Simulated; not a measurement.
# S6Mo6Re, PBE: a self-consistent calculation at fixed positions

Program: an electronic-structure code (development build), plane waves with its own PAW datasets. The cell is disordered. It was generated, and needn't be a real material.

## Input

Lengths are in Å, energies in eV and positions fractional. Keys for the starting density, mixing and convergence are left out.

```yaml
crystal:
  lattice:
    - [5.75145, -0.535949, -0.072999]
    - [-0.188693, 6.788432, -0.600177]
    - [0.426011, 0.014259, 6.214819]
  atoms:
    - { symbol: S, position: [0.535401, 0.216107, 0.961301] }
    - { symbol: S, position: [0.886776, 0.926416, 0.014575] }
    - { symbol: Mo, position: [0.144044, 0.957374, 0.434861] }
    - { symbol: Mo, position: [0.881928, 0.219717, 0.679317] }
    - { symbol: Re, position: [0.53207, 0.768892, 0.248233] }
    - { symbol: Mo, position: [0.11197, 0.273712, 0.089086] }
    - { symbol: Mo, position: [0.142162, 0.543569, 0.470791] }
    - { symbol: S, position: [0.34335, 0.287908, 0.664982] }
    - { symbol: S, position: [0.259443, 0.598954, 0.874227] }
    - { symbol: S, position: [0.673412, 0.478048, 0.463885] }
    - { symbol: S, position: [0.53101, 0.165376, 0.321644] }
    - { symbol: Mo, position: [0.731786, 0.570561, 0.876968] }
    - { symbol: Mo, position: [0.524292, 0.888723, 0.705318] }
kpoints:
  mp_grid: { grid: [3, 3, 3], shift: [0.5, 0.5, 0.5] }
magnetization:
  spin_polarized: false
scf:
  occupations: { method: fermi_dirac }
  lower_state_search: "off"
hamiltonian:
  pseudopotentials: { kind: paw }
  xc: pbe
basis:
  ecutwfc: 420
```

## Result

- Free energy: -46005.2947 eV per cell, -3538.8688 eV per atom (its zero depends on the PAW datasets)
- Energy extrapolated to zero smearing: -46005.0594 eV per cell
- Valence electrons: 135
- k-points at the start of the run: 14
- Spin: not polarised

Electrons near each atom are the smooth valence density's integral over a sphere (radii in Å: S 1.32, Mo 1.40, Re 1.40). The spheres may overlap, only waves up to 11 Å⁻¹ are summed, and the values aren't ionic charges.

| Atom | Electrons |
|---|---|
| S 1 | 5.53 |
| S 2 | 5.28 |
| Mo 3 | 12.38 |
| Mo 4 | 12.55 |
| Re 5 | 13.31 |
| Mo 6 | 12.34 |
| Mo 7 | 12.43 |
| S 8 | 5.49 |
| S 9 | 5.31 |
| S 10 | 5.36 |
| S 11 | 5.41 |
| Mo 12 | 12.46 |
| Mo 13 | 12.37 |

Long-wave Fourier components of the smooth valence density, as its integral over the cell times exp(-iG·r), in electrons:

| h k l | d, Å | Re | Im |
|---|---|---|---|
| 0 1 0 | 6.747 | -1.75 | -0.98 |
| 0 0 1 | 6.199 | -8.71 | 7.41 |
| 1 0 0 | 5.730 | -3.76 | -1.53 |
| 0 1 -1 | 4.762 | -11.6 | -0.39 |
| 1 -1 0 | 4.638 | -2.37 | 17.2 |
| 0 1 1 | 4.390 | 1.65 | -8.45 |
| 1 0 1 | 4.306 | -16.9 | 12.0 |
| 1 1 0 | 4.140 | -8.20 | -20.6 |
| 1 0 -1 | 4.116 | 10.3 | 11.8 |
| 1 -1 1 | 3.891 | 15.0 | -4.64 |
| 1 -1 -1 | 3.558 | 13.9 | 10.3 |
| 1 1 -1 | 3.470 | -9.43 | -4.23 |
| 1 1 1 | 3.416 | -8.74 | -1.24 |
| 0 2 0 | 3.373 | -4.71 | 1.09 |

This state isn't known to be the ground state.
